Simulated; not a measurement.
# B4V10Ga2, PBE: a self-consistent calculation at fixed positions

Program: an electronic-structure code (development build), plane waves with its own PAW datasets. The cell is disordered. It was generated, and needn't be a real material.

## Input

Lengths are in Å, energies in eV and positions fractional. Keys for the starting density, mixing and convergence are left out.

```yaml
crystal:
  lattice:
    - [5.853657, 0.022637, 0.23407]
    - [0.080507, 6.195939, 0.704766]
    - [-1.129337, -0.298338, 5.738955]
  atoms:
    - { symbol: B, position: [0.559831, 0.282017, 0.737094] }
    - { symbol: B, position: [0.296671, 0.841205, 0.248182] }
    - { symbol: B, position: [0.238816, 0.255215, 0.362177] }
    - { symbol: B, position: [0.365636, 0.356098, 0.915361] }
    - { symbol: V, position: [0.791645, 0.008648, 0.73579] }
    - { symbol: V, position: [0.511216, 0.113996, 0.194752] }
    - { symbol: V, position: [0.005219, 0.552643, 0.229668] }
    - { symbol: V, position: [0.658182, 0.774969, 0.033913] }
    - { symbol: V, position: [0.361741, 0.768276, 0.660128] }
    - { symbol: V, position: [0.006544, 0.99271, 0.373382] }
    - { symbol: V, position: [0.058591, 0.21879, 0.008481] }
    - { symbol: V, position: [0.785927, 0.324676, 0.477756] }
    - { symbol: V, position: [0.428127, 0.512804, 0.233537] }
    - { symbol: V, position: [0.726869, 0.717131, 0.47679] }
    - { symbol: Ga, position: [0.109, 0.797825, 0.940012] }
    - { symbol: Ga, position: [0.253243, 0.139209, 0.689078] }
kpoints:
  mp_grid: { grid: [3, 3, 3], shift: [0.5, 0.0, 0.0] }
magnetization:
  spin_polarized: false
scf:
  occupations: { method: fermi_dirac }
  lower_state_search: "off"
hamiltonian:
  pseudopotentials: { kind: paw }
  xc: pbe
basis:
  ecutwfc: 420
```

## Result

- Free energy: -37304.0755 eV per cell, -2331.5047 eV per atom (its zero depends on the PAW datasets)
- Energy extrapolated to zero smearing: -37303.7836 eV per cell
- Valence electrons: 168
- k-points at the start of the run: 14
- Spin: not polarised

Electrons near each atom are the smooth valence density's integral over a sphere (radii in Å: B 1.15, V 1.40, Ga 1.40). The spheres may overlap, only waves up to 11 Å⁻¹ are summed, and the values aren't ionic charges.

| Atom | Electrons |
|---|---|
| B 1 | 2.91 |
| B 2 | 2.99 |
| B 3 | 3.07 |
| B 4 | 3.14 |
| V 5 | 12.71 |
| V 6 | 12.44 |
| V 7 | 12.54 |
| V 8 | 12.42 |
| V 9 | 12.24 |
| V 10 | 12.63 |
| V 11 | 12.53 |
| V 12 | 12.56 |
| V 13 | 12.77 |
| V 14 | 12.50 |
| Ga 15 | 12.71 |
| Ga 16 | 13.07 |

Long-wave Fourier components of the smooth valence density, as its integral over the cell times exp(-iG·r), in electrons:

| h k l | d, Å | Re | Im |
|---|---|---|---|
| 0 1 0 | 6.223 | 17.4 | 6.88 |
| 1 0 0 | 5.786 | 6.36 | 0.44 |
| 0 0 1 | 5.776 | -1.81 | -12.4 |
| 1 0 -1 | 4.448 | -2.71 | -14.1 |
| 0 1 1 | 4.370 | -0.09 | 26.6 |
| 1 1 0 | 4.303 | 0.91 | -6.03 |
| 1 -1 0 | 4.174 | 13.8 | 3.83 |
| 0 1 -1 | 4.109 | 2.41 | -18.0 |
| 1 0 1 | 3.803 | 8.44 | -13.7 |
| 1 -1 -1 | 3.660 | 5.69 | 4.73 |
| 1 1 -1 | 3.578 | -17.0 | 4.07 |
| 1 1 1 | 3.337 | -2.14 | 17.0 |
| 1 -1 1 | 3.161 | -4.49 | 6.40 |
| 0 2 0 | 3.112 | -17.0 | -10.7 |

This state isn't known to be the ground state.
